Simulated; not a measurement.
# Cl8Cu2Rb4, PBE: a self-consistent calculation at fixed positions

Program: an electronic-structure code (development build), plane waves with its own PAW datasets. The cell is a slab in vacuum. It was generated, and needn't be a real material.

## Input

Lengths are in Å, energies in eV and positions fractional. Keys for the starting density, mixing and convergence are left out.

```yaml
crystal:
  lattice:
    - [7.085742, 0.0, 0.0]
    - [0.105133, -8.580585, 0.0]
    - [0.0, 0.0, 13.987906]
  atoms:
    - { symbol: Cl, position: [0.01273, 0.217924, 0.102666] }
    - { symbol: Cl, position: [0.504068, 0.578922, 0.185885] }
    - { symbol: Cl, position: [0.03075, 0.385883, 0.422275] }
    - { symbol: Cl, position: [0.529127, 0.062891, 0.32679] }
    - { symbol: Cl, position: [0.78137, 0.909567, 0.150308] }
    - { symbol: Cl, position: [0.301001, 0.893772, 0.142274] }
    - { symbol: Cl, position: [0.250932, 0.700174, 0.393612] }
    - { symbol: Cl, position: [0.757031, 0.741823, 0.3763] }
    - { symbol: Cu, position: [0.00147, 0.995467, 0.024005] }
    - { symbol: Cu, position: [0.523238, 0.813408, 0.256008] }
    - { symbol: Rb, position: [0.999647, 0.562837, 0.198151] }
    - { symbol: Rb, position: [0.498728, 0.181833, 0.092127] }
    - { symbol: Rb, position: [0.040947, 0.062373, 0.322188] }
    - { symbol: Rb, position: [0.51079, 0.376126, 0.419909] }
kpoints:
  mp_grid: { grid: [3, 2, 1], shift: [0.0, 0.0, 0.0] }
magnetization:
  spin_polarized: false
scf:
  occupations: { method: fermi_dirac }
  lower_state_search: "off"
hamiltonian:
  pseudopotentials: { kind: paw }
  xc: pbe
basis:
  ecutwfc: 420
```

## Result

- Free energy: -34970.8359 eV per cell, -2497.9168 eV per atom (its zero depends on the PAW datasets)
- Energy extrapolated to zero smearing: -34970.6909 eV per cell
- Valence electrons: 130
- k-points at the start of the run: 4
- Spin: not polarised

Electrons near each atom are the smooth valence density's integral over a sphere (radii in Å: Cl 1.28, Cu 1.40, Rb 1.40). The spheres may overlap, only waves up to 11 Å⁻¹ are summed, and the values aren't ionic charges.

| Atom | Electrons |
|---|---|
| Cl 1 | 6.24 |
| Cl 2 | 6.21 |
| Cl 3 | 6.13 |
| Cl 4 | 6.21 |
| Cl 5 | 6.22 |
| Cl 6 | 6.22 |
| Cl 7 | 6.07 |
| Cl 8 | 6.12 |
| Cu 9 | 18.18 |
| Cu 10 | 18.43 |
| Rb 11 | 7.44 |
| Rb 12 | 7.45 |
| Rb 13 | 7.45 |
| Rb 14 | 7.44 |

Long-wave Fourier components of the smooth valence density, as its integral over the cell times exp(-iG·r), in electrons:

| h k l | d, Å | Re | Im |
|---|---|---|---|
| 0 0 1 | 13.988 | 13.1 | -85.7 |
| 0 1 0 | 8.581 | 27.7 | 15.0 |
| 0 1 1 | 7.314 | 47.2 | -16.6 |
| 0 1 -1 | 7.314 | 8.55 | 11.0 |
| 1 0 0 | 7.085 | -0.36 | 0.72 |
| 0 0 2 | 6.994 | -8.62 | -3.13 |
| 1 0 1 | 6.321 | 18.9 | 14.5 |
| 1 0 -1 | 6.321 | 14.5 | -13.2 |
| 1 1 0 | 5.497 | 5.06 | -12.3 |
| 1 -1 0 | 5.431 | 12.0 | 17.1 |
| 0 1 2 | 5.421 | 2.75 | -35.9 |
| 0 1 -2 | 5.421 | 6.98 | -14.9 |
| 1 1 1 | 5.116 | 1.43 | 7.18 |
| 1 1 -1 | 5.116 | 28.8 | -10.1 |

This state isn't known to be the ground state.
